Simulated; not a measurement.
# Se4Cl4Hg6, PBE: a self-consistent calculation at fixed positions

Program: an electronic-structure code (development build), plane waves with its own PAW datasets. The cell is disordered. It was generated, and needn't be a real material.

## Input

Lengths are in Å, energies in eV and positions fractional. Keys for the starting density, mixing and convergence are left out.

```yaml
crystal:
  lattice:
    - [8.408938, -0.425541, -0.022433]
    - [-0.108, 7.119736, 1.624164]
    - [0.283135, 0.827126, 6.96633]
  atoms:
    - { symbol: Se, position: [0.89254, 0.359927, 0.164442] }
    - { symbol: Se, position: [0.158624, 0.038982, 0.28039] }
    - { symbol: Se, position: [0.991807, 0.744539, 0.689278] }
    - { symbol: Se, position: [0.433322, 0.345824, 0.360125] }
    - { symbol: Cl, position: [0.2434, 0.487197, 0.877862] }
    - { symbol: Cl, position: [0.809281, 0.931877, 0.329875] }
    - { symbol: Cl, position: [0.151587, 0.692073, 0.136659] }
    - { symbol: Cl, position: [0.440926, 0.76664, 0.30383] }
    - { symbol: Hg, position: [0.461059, 0.156342, 0.962717] }
    - { symbol: Hg, position: [0.640065, 0.567508, 0.658238] }
    - { symbol: Hg, position: [0.725311, 0.152534, 0.61285] }
    - { symbol: Hg, position: [0.086465, 0.367301, 0.546526] }
    - { symbol: Hg, position: [0.376492, 0.907495, 0.661275] }
    - { symbol: Hg, position: [0.716896, 0.754326, 0.010818] }
kpoints:
  mp_grid: { grid: [2, 3, 3], shift: [0.5, 0.5, 0.0] }
magnetization:
  spin_polarized: false
scf:
  occupations: { method: fermi_dirac }
  lower_state_search: "off"
hamiltonian:
  pseudopotentials: { kind: paw }
  xc: pbe
basis:
  ecutwfc: 420
```

## Result

- Free energy: -109070.8050 eV per cell, -7790.7718 eV per atom (its zero depends on the PAW datasets)
- Energy extrapolated to zero smearing: -109070.6130 eV per cell
- Valence electrons: 212
- k-points at the start of the run: 9
- Spin: not polarised

Electrons near each atom are the smooth valence density's integral over a sphere (radii in Å: Se 1.40, Cl 1.28, Hg 1.40). The spheres may overlap, only waves up to 11 Å⁻¹ are summed, and the values aren't ionic charges.

| Atom | Electrons |
|---|---|
| Se 1 | 14.53 |
| Se 2 | 14.48 |
| Se 3 | 14.53 |
| Se 4 | 14.56 |
| Cl 5 | 6.06 |
| Cl 6 | 6.07 |
| Cl 7 | 6.04 |
| Cl 8 | 6.08 |
| Hg 9 | 18.39 |
| Hg 10 | 18.41 |
| Hg 11 | 18.41 |
| Hg 12 | 18.35 |
| Hg 13 | 18.38 |
| Hg 14 | 18.38 |

Long-wave Fourier components of the smooth valence density, as its integral over the cell times exp(-iG·r), in electrons:

| h k l | d, Å | Re | Im |
|---|---|---|---|
| 1 0 0 | 8.389 | -12.5 | 7.21 |
| 0 1 0 | 6.860 | 1.29 | -6.16 |
| 0 0 1 | 6.605 | -21.2 | 14.0 |
| 0 1 1 | 5.846 | -15.2 | 11.5 |
| 1 -1 0 | 5.531 | -4.37 | -13.3 |
| 1 0 1 | 5.339 | -22.1 | -5.21 |
| 1 1 0 | 5.114 | -22.8 | -6.56 |
| 1 0 -1 | 5.052 | 4.12 | 21.8 |
| 1 -1 -1 | 4.837 | -1.83 | 3.82 |
| 1 1 1 | 4.756 | -31.8 | -0.06 |
| 2 0 0 | 4.194 | 1.79 | -3.77 |
| 0 1 -1 | 4.114 | 22.3 | 15.5 |
| 1 -1 1 | 3.821 | 10.3 | -29.0 |
| 2 -1 0 | 3.713 | -20.8 | 29.3 |

This state isn't known to be the ground state.
